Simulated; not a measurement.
# Sr4Cr2N6, PBE: a self-consistent calculation at fixed positions

Program: an electronic-structure code (development build), plane waves with its own PAW datasets. The cell is a slab in vacuum. It was generated, and needn't be a real material.

## Input

Lengths are in Å, energies in eV and positions fractional. Keys for the starting density, mixing and convergence are left out.

```yaml
crystal:
  lattice:
    - [5.787986, 0.0, 0.0]
    - [1.674425, 6.25944, 0.0]
    - [0.0, 0.0, 16.005711]
  atoms:
    - { symbol: Sr, position: [0.332424, 0.957213, 0.254199] }
    - { symbol: Sr, position: [0.979301, 0.233144, 0.05547] }
    - { symbol: Sr, position: [0.878838, 0.772229, 0.174692] }
    - { symbol: Sr, position: [0.447075, 0.407401, 0.125622] }
    - { symbol: Cr, position: [0.837316, 0.374113, 0.255813] }
    - { symbol: Cr, position: [0.487165, 0.844259, 0.047542] }
    - { symbol: "N", position: [0.065064, 0.357953, 0.187645] }
    - { symbol: "N", position: [0.272717, 0.849357, 0.110771] }
    - { symbol: "N", position: [0.668597, 0.160225, 0.245866] }
    - { symbol: "N", position: [0.673508, 0.04218, 0.06436] }
    - { symbol: "N", position: [0.632556, 0.615358, 0.266683] }
    - { symbol: "N", position: [0.677869, 0.605056, 0.031215] }
kpoints:
  mp_grid: { grid: [3, 3, 1], shift: [0.5, 0.5, 0.0] }
magnetization:
  spin_polarized: false
scf:
  occupations: { method: fermi_dirac }
  lower_state_search: "off"
hamiltonian:
  pseudopotentials: { kind: paw }
  xc: pbe
basis:
  ecutwfc: 420
```

## Result

- Free energy: -23239.6234 eV per cell, -1936.6353 eV per atom (its zero depends on the PAW datasets)
- Energy extrapolated to zero smearing: -23239.4854 eV per cell
- Valence electrons: 98
- k-points at the start of the run: 5
- Spin: not polarised

Electrons near each atom are the smooth valence density's integral over a sphere (radii in Å: Sr 1.40, Cr 1.40, N 1.02). The spheres may overlap, only waves up to 11 Å⁻¹ are summed, and the values aren't ionic charges.

| Atom | Electrons |
|---|---|
| Sr 1 | 8.12 |
| Sr 2 | 8.18 |
| Sr 3 | 8.21 |
| Sr 4 | 8.18 |
| Cr 5 | 14.87 |
| Cr 6 | 15.28 |
| N 7 | 4.97 |
| N 8 | 5.10 |
| N 9 | 4.65 |
| N 10 | 4.73 |
| N 11 | 4.88 |
| N 12 | 4.88 |

Long-wave Fourier components of the smooth valence density, as its integral over the cell times exp(-iG·r), in electrons:

| h k l | d, Å | Re | Im |
|---|---|---|---|
| 0 0 1 | 16.006 | 47.4 | -66.7 |
| 0 0 2 | 8.003 | -13.7 | -40.1 |
| 0 1 0 | 6.259 | 0.67 | 0.17 |
| 0 1 1 | 5.830 | 1.07 | 9.69 |
| 0 1 -1 | 5.830 | 9.84 | 2.73 |
| 1 0 0 | 5.591 | -9.88 | 16.3 |
| 0 0 3 | 5.335 | 0.20 | -0.74 |
| 1 0 1 | 5.279 | 2.29 | 5.63 |
| 1 0 -1 | 5.279 | -21.8 | 2.11 |
| 0 1 2 | 4.930 | 13.7 | 8.23 |
| 0 1 -2 | 4.930 | 6.29 | 13.6 |
| 1 1 0 | 4.837 | -3.21 | -29.3 |
| 1 1 1 | 4.630 | -21.1 | -11.0 |
| 1 1 -1 | 4.630 | 14.1 | -12.3 |

This state isn't known to be the ground state.
